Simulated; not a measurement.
# YP, PBEsol: a self-consistent calculation at fixed positions

Program: an electronic-structure code (development build), plane waves with its own PAW datasets. The cell matches entry 1538593 of the Crystallography Open Database, at 1.014 times its volume per atom.

## Input

Lengths are in Å, energies in eV and positions fractional. Keys for the starting density, mixing and convergence are left out.

```yaml
crystal:
  lattice:
    - [0.0, 2.83895, 2.83895]
    - [2.83895, 0.0, 2.83895]
    - [2.83895, 2.83895, 0.0]
  atoms:
    - { symbol: "Y", position: [0.5, 0.5, 0.5] }
    - { symbol: P, position: [0.0, 0.0, 0.0] }
kpoints:
  mp_grid: { grid: [6, 6, 6], shift: [0.0, 0.0, 0.0] }
magnetization:
  spin_polarized: false
scf:
  occupations: { method: fermi_dirac, width: 0.0293 }
  lower_state_search: "off"
hamiltonian:
  pseudopotentials: { kind: paw }
  xc: pbesol
basis:
  ecutwfc: 420
```

## Result

- Free energy: -4538.4610 eV per cell, -2269.2305 eV per atom (its zero depends on the PAW datasets)
- Energy extrapolated to zero smearing: -4538.4607 eV per cell
- Valence electrons: 16
- k-points at the start of the run: 16
- Spin: not polarised

Electrons near each atom are the smooth valence density's integral over a sphere (radii in Å: Y 1.40, P 1.39). The spheres may overlap, only waves up to 11 Å⁻¹ are summed, and the values aren't ionic charges.

| Atom | Electrons |
|---|---|
| Y 1 | 8.88 |
| P 2 | 4.60 |

Long-wave Fourier components of the smooth valence density, as the integral over the cell of the density times exp(-iG·r), in electrons:

| h k l | d, Å | Re | Im |
|---|---|---|---|
| 0 0 1 | 3.278 | -3.55 | 0.00 |
| 0 1 0 | 3.278 | -3.55 | 0.00 |
| 1 0 0 | 3.278 | -3.55 | 0.00 |
| 1 1 1 | 3.278 | -3.55 | 0.00 |
| 0 1 1 | 2.839 | 6.49 | 0.00 |
| 1 0 1 | 2.839 | 6.49 | 0.00 |
| 1 1 0 | 2.839 | 6.49 | 0.00 |
| 0 1 -1 | 2.007 | 3.15 | 0.00 |
| 1 0 -1 | 2.007 | 3.15 | 0.00 |
| 1 1 2 | 2.007 | 3.15 | 0.00 |
| 1 2 1 | 2.007 | 3.15 | 0.00 |
| 1 -1 0 | 2.007 | 3.15 | 0.00 |
| 2 1 1 | 2.007 | 3.15 | 0.00 |
| 1 1 -1 | 1.712 | -2.06 | 0.00 |

This state isn't known to be the ground state.
